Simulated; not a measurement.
# Y2K2S4, r2SCAN: a self-consistent calculation at fixed positions

Program: an electronic-structure code (development build), plane waves with its own PAW datasets. The cell is a known structure type with other elements put in, at an estimated volume, with no exact symmetry. It was generated, and needn't be a real material.

## Input

Lengths are in Å, energies in eV and positions fractional. Keys for the starting density, mixing and convergence are left out.

```yaml
crystal:
  lattice:
    - [6.14498816, 3.73622215, 0.11226726]
    - [-1.97716984, 3.61296958, -0.04354508]
    - [0.10573131, -2.43880374, 7.454413]
  atoms:
    - { symbol: "Y", position: [0.250346, 0.701678, 0.507846] }
    - { symbol: "Y", position: [0.762994, 0.253525, 0.500229] }
    - { symbol: K, position: [0.990546, 0.989822, 0.002621] }
    - { symbol: K, position: [0.484796, 0.508997, 0.005095] }
    - { symbol: S, position: [0.110199, 0.361349, 0.705865] }
    - { symbol: S, position: [0.634988, 0.808868, 0.70429] }
    - { symbol: S, position: [0.349668, 0.087893, 0.287576] }
    - { symbol: S, position: [0.89379, 0.647241, 0.306136] }
kpoints:
  mp_grid: { grid: [3, 5, 3], shift: [0.0, 0.0, 0.0] }
magnetization:
  spin_polarized: false
scf:
  occupations: { method: fermi_dirac, width: 0.0478 }
  lower_state_search: "off"
hamiltonian:
  pseudopotentials: { kind: paw }
  xc: r2scan
basis:
  ecutwfc: 500
```

## Result

- Free energy: -14444.5747 eV per cell, -1805.5718 eV per atom (its zero depends on the PAW datasets)
- Energy extrapolated to zero smearing: -14444.5747 eV per cell
- Valence electrons: 64
- k-points at the start of the run: 23
- Spin: not polarised

Electrons near each atom are the smooth valence density's integral over a sphere (radii in Å: Y 1.40, K 1.40, S 1.32). The spheres may overlap, only waves up to 11 Å⁻¹ are summed, and the values aren't ionic charges.

| Atom | Electrons |
|---|---|
| Y 1 | 8.71 |
| Y 2 | 8.74 |
| K 3 | 7.85 |
| K 4 | 7.84 |
| S 5 | 5.40 |
| S 6 | 5.38 |
| S 7 | 5.35 |
| S 8 | 5.40 |

Long-wave Fourier components of the smooth valence density, as the integral over the cell of the density times exp(-iG·r), in electrons:

| h k l | d, Å | Re | Im |
|---|---|---|---|
| 0 0 1 | 7.447 | -9.01 | 0.13 |
| 1 0 0 | 7.126 | 2.42 | -0.76 |
| 1 0 -1 | 5.512 | -0.20 | -0.36 |
| 1 0 1 | 4.849 | -2.45 | -0.70 |
| 0 1 -1 | 3.988 | 2.49 | 2.39 |
| 0 1 0 | 3.943 | -2.32 | 2.19 |
| 0 0 2 | 3.724 | 12.4 | -1.10 |
| 1 1 -1 | 3.597 | 2.20 | 0.40 |
| 2 0 0 | 3.563 | -0.82 | 2.64 |
| 1 0 -2 | 3.488 | 0.41 | -0.48 |
| 1 1 0 | 3.460 | 10.1 | -0.13 |
| 1 -1 0 | 3.440 | 1.05 | 2.60 |
| 2 0 -1 | 3.387 | 10.4 | 0.80 |
| 1 -1 1 | 3.374 | 9.98 | -0.09 |

This state isn't known to be the ground state.
